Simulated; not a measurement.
# K2ScF6Na, PBE: a self-consistent calculation at fixed positions

Program: an electronic-structure code (development build), plane waves with its own PAW datasets. The cell is strained, with displaced atoms. It was generated, and needn't be a real material.

## Input

Lengths are in Å, energies in eV and positions fractional. Keys for the starting density, mixing and convergence are left out.

```yaml
crystal:
  lattice:
    - [-0.106476, 4.276739, 4.315376]
    - [4.182112, -0.056304, 4.265205]
    - [4.108058, 4.152514, 0.01775]
  atoms:
    - { symbol: K, position: [0.244163, 0.248085, 0.258051] }
    - { symbol: K, position: [0.712677, 0.756046, 0.805313] }
    - { symbol: Sc, position: [0.989281, 0.999704, 0.004431] }
    - { symbol: F, position: [0.804823, 0.208757, 0.239596] }
    - { symbol: F, position: [0.229144, 0.739285, 0.20711] }
    - { symbol: F, position: [0.2458, 0.743659, 0.779573] }
    - { symbol: F, position: [0.773922, 0.22738, 0.751304] }
    - { symbol: F, position: [0.268774, 0.216966, 0.753952] }
    - { symbol: F, position: [0.756824, 0.828173, 0.227987] }
    - { symbol: Na, position: [0.498667, 0.51697, 0.510462] }
kpoints:
  mp_grid: { grid: [4, 4, 4], shift: [0.5, 0.5, 0.0] }
magnetization:
  spin_polarized: false
scf:
  occupations: { method: fermi_dirac }
  lower_state_search: "off"
hamiltonian:
  pseudopotentials: { kind: paw }
  xc: pbe
basis:
  ecutwfc: 420
```

## Result

- Free energy: -11563.0828 eV per cell, -1156.3083 eV per atom (its zero depends on the PAW datasets)
- Energy extrapolated to zero smearing: -11563.0828 eV per cell
- Valence electrons: 80
- k-points at the start of the run: 32
- Spin: not polarised

Electrons near each atom are the smooth valence density's integral over a sphere (radii in Å: K 1.40, Sc 1.40, F 0.96, Na 1.40). The spheres may overlap, only waves up to 11 Å⁻¹ are summed, and the values aren't ionic charges.

| Atom | Electrons |
|---|---|
| K 1 | 7.81 |
| K 2 | 7.81 |
| Sc 3 | 11.16 |
| F 4 | 6.76 |
| F 5 | 6.76 |
| F 6 | 6.74 |
| F 7 | 6.74 |
| F 8 | 6.71 |
| F 9 | 6.82 |
| Na 10 | 8.48 |

Long-wave Fourier components of the smooth valence density, as its integral over the cell times exp(-iG·r), in electrons:

| h k l | d, Å | Re | Im |
|---|---|---|---|
| 1 0 0 | 5.005 | 3.05 | -0.17 |
| 0 1 0 | 4.928 | 7.40 | 0.40 |
| 1 1 1 | 4.838 | 6.35 | 1.80 |
| 0 0 1 | 4.812 | 7.09 | 0.20 |
| 1 1 0 | 4.281 | 16.0 | 2.00 |
| 1 0 1 | 4.239 | 15.3 | -3.86 |
| 0 1 1 | 4.195 | 15.0 | 2.00 |
| 1 -1 0 | 3.048 | 12.3 | 7.85 |
| 2 1 1 | 3.036 | 13.2 | -1.81 |
| 1 0 -1 | 3.007 | 11.7 | 5.37 |
| 0 1 -1 | 2.989 | 12.9 | 6.35 |
| 1 2 1 | 2.986 | 13.2 | 3.05 |
| 1 1 2 | 2.920 | 12.4 | -7.38 |
| 2 1 0 | 2.601 | 3.15 | 2.30 |

This state isn't known to be the ground state.
